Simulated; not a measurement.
# O6Co2Ba2, r2SCAN: a self-consistent calculation at fixed positions

Program: an electronic-structure code (development build), plane waves with its own PAW datasets. The cell is a slab in vacuum. It was generated, and needn't be a real material.

## Input

Lengths are in Å, energies in eV and positions fractional. Keys for the starting density, mixing and convergence are left out.

```yaml
crystal:
  lattice:
    - [5.534753, 0.0, 0.0]
    - [2.668468, 4.797705, 0.0]
    - [0.0, 0.0, 13.690905]
  atoms:
    - { symbol: O, position: [0.288519, 0.861466, 0.121847] }
    - { symbol: O, position: [0.866358, 0.83639, 0.116051] }
    - { symbol: O, position: [0.856622, 0.303328, 0.127496] }
    - { symbol: Co, position: [0.994394, 0.984286, 0.054797] }
    - { symbol: Co, position: [0.019061, 0.968713, 0.208089] }
    - { symbol: Ba, position: [0.353269, 0.319204, 0.121367] }
    - { symbol: Ba, position: [0.687352, 0.654539, 0.297453] }
    - { symbol: O, position: [0.715551, 0.139849, 0.296329] }
    - { symbol: O, position: [0.155603, 0.139433, 0.298091] }
    - { symbol: O, position: [0.160645, 0.688709, 0.303722] }
kpoints:
  mp_grid: { grid: [4, 4, 1], shift: [0.0, 0.5, 0.0] }
magnetization:
  spin_polarized: false
scf:
  occupations: { method: fermi_dirac, width: 0.1322 }
  lower_state_search: "off"
hamiltonian:
  pseudopotentials: { kind: paw }
  xc: r2scan
basis:
  ecutwfc: 500
```

## Result

- Free energy: -25599.1174 eV per cell, -2559.9117 eV per atom (its zero depends on the PAW datasets)
- Energy extrapolated to zero smearing: -25598.8455 eV per cell
- Valence electrons: 90
- k-points at the start of the run: 8
- Spin: not polarised

Electrons near each atom are the smooth valence density's integral over a sphere (radii in Å: O 0.95, Co 1.39, Ba 1.40). The spheres may overlap, only waves up to 11 Å⁻¹ are summed, and the values aren't ionic charges.

| Atom | Electrons |
|---|---|
| O 1 | 5.81 |
| O 2 | 5.90 |
| O 3 | 5.66 |
| Co 4 | 18.91 |
| Co 5 | 18.60 |
| Ba 6 | 7.36 |
| Ba 7 | 7.34 |
| O 8 | 5.50 |
| O 9 | 5.47 |
| O 10 | 5.49 |

Long-wave Fourier components of the smooth valence density, as its integral over the cell times exp(-iG·r), in electrons:

| h k l | d, Å | Re | Im |
|---|---|---|---|
| 0 0 1 | 13.691 | 31.3 | -66.6 |
| 0 0 2 | 6.846 | -21.1 | -28.4 |
| 1 0 0 | 4.837 | 33.8 | -1.24 |
| 0 1 0 | 4.798 | 32.4 | 4.08 |
| 1 1 0 | 4.751 | 32.6 | 3.07 |
| 0 0 3 | 4.564 | 0.26 | -5.51 |
| 1 0 1 | 4.561 | 17.0 | -23.8 |
| 1 0 -1 | 4.561 | 19.1 | 21.2 |
| 0 1 1 | 4.528 | 21.5 | -20.7 |
| 0 1 -1 | 4.528 | 15.2 | 21.8 |
| 1 1 1 | 4.489 | 18.8 | -18.2 |
| 1 1 -1 | 4.489 | 16.7 | 25.2 |
| 1 0 2 | 3.950 | -4.94 | -15.8 |
| 1 0 -2 | 3.950 | -0.95 | 16.9 |

This state isn't known to be the ground state.
